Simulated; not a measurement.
# Pb2V6, PBE: a self-consistent calculation at fixed positions

Program: an electronic-structure code (development build), plane waves with its own PAW datasets. The cell is strained, with displaced atoms. It was generated, and needn't be a real material.

## Input

Lengths are in Å, energies in eV and positions fractional. Keys for the starting density, mixing and convergence are left out.

```yaml
crystal:
  lattice:
    - [4.927174, 0.030298, 0.003842]
    - [0.030298, 4.930042, 0.066959]
    - [0.003842, 0.066959, 4.924184]
  atoms:
    - { symbol: Pb, position: [0.003933, 0.00661, 0.989768] }
    - { symbol: Pb, position: [0.47027, 0.520306, 0.48372] }
    - { symbol: V, position: [0.258876, 0.990654, 0.490005] }
    - { symbol: V, position: [0.499592, 0.738147, 0.998401] }
    - { symbol: V, position: [0.776986, 0.995887, 0.52032] }
    - { symbol: V, position: [0.498789, 0.235363, 0.020164] }
    - { symbol: V, position: [0.986417, 0.48679, 0.742123] }
    - { symbol: V, position: [0.988524, 0.509085, 0.217694] }
kpoints:
  mp_grid: { grid: [4, 4, 4], shift: [0.5, 0.0, 0.0] }
magnetization:
  spin_polarized: false
scf:
  occupations: { method: fermi_dirac }
  lower_state_search: "off"
hamiltonian:
  pseudopotentials: { kind: paw }
  xc: pbe
basis:
  ecutwfc: 420
```

## Result

- Free energy: -41284.5197 eV per cell, -5160.5650 eV per atom (its zero depends on the PAW datasets)
- Energy extrapolated to zero smearing: -41284.3669 eV per cell
- Valence electrons: 106
- k-points at the start of the run: 32
- Spin: not polarised

Electrons near each atom are the smooth valence density's integral over a sphere (radii in Å: Pb 1.40, V 1.40). The spheres may overlap, only waves up to 11 Å⁻¹ are summed, and the values aren't ionic charges.

| Atom | Electrons |
|---|---|
| Pb 1 | 12.65 |
| Pb 2 | 12.60 |
| V 3 | 12.49 |
| V 4 | 12.46 |
| V 5 | 12.42 |
| V 6 | 12.41 |
| V 7 | 12.45 |
| V 8 | 12.46 |

Long-wave Fourier components of the smooth valence density, as the integral over the cell of the density times exp(-iG·r), in electrons:

| h k l | d, Å | Re | Im |
|---|---|---|---|
| 0 1 0 | 4.928 | 0.31 | 1.59 |
| 1 0 0 | 4.927 | 1.36 | -0.82 |
| 0 0 1 | 4.923 | 1.72 | -0.76 |
| 0 1 1 | 3.531 | -2.38 | -0.25 |
| 1 1 0 | 3.506 | 0.01 | -1.91 |
| 1 0 1 | 3.485 | -3.10 | 4.51 |
| 1 0 -1 | 3.480 | 1.02 | -1.35 |
| 1 -1 0 | 3.463 | -1.01 | 1.48 |
| 0 1 -1 | 3.437 | -2.78 | -3.73 |
| 1 1 1 | 2.884 | -1.75 | -0.87 |
| 1 -1 -1 | 2.857 | 1.80 | -1.95 |
| 1 1 -1 | 2.829 | -3.46 | -0.74 |
| 1 -1 1 | 2.809 | -4.97 | -2.12 |
| 0 2 0 | 2.464 | 25.9 | -2.74 |

This state isn't known to be the ground state.
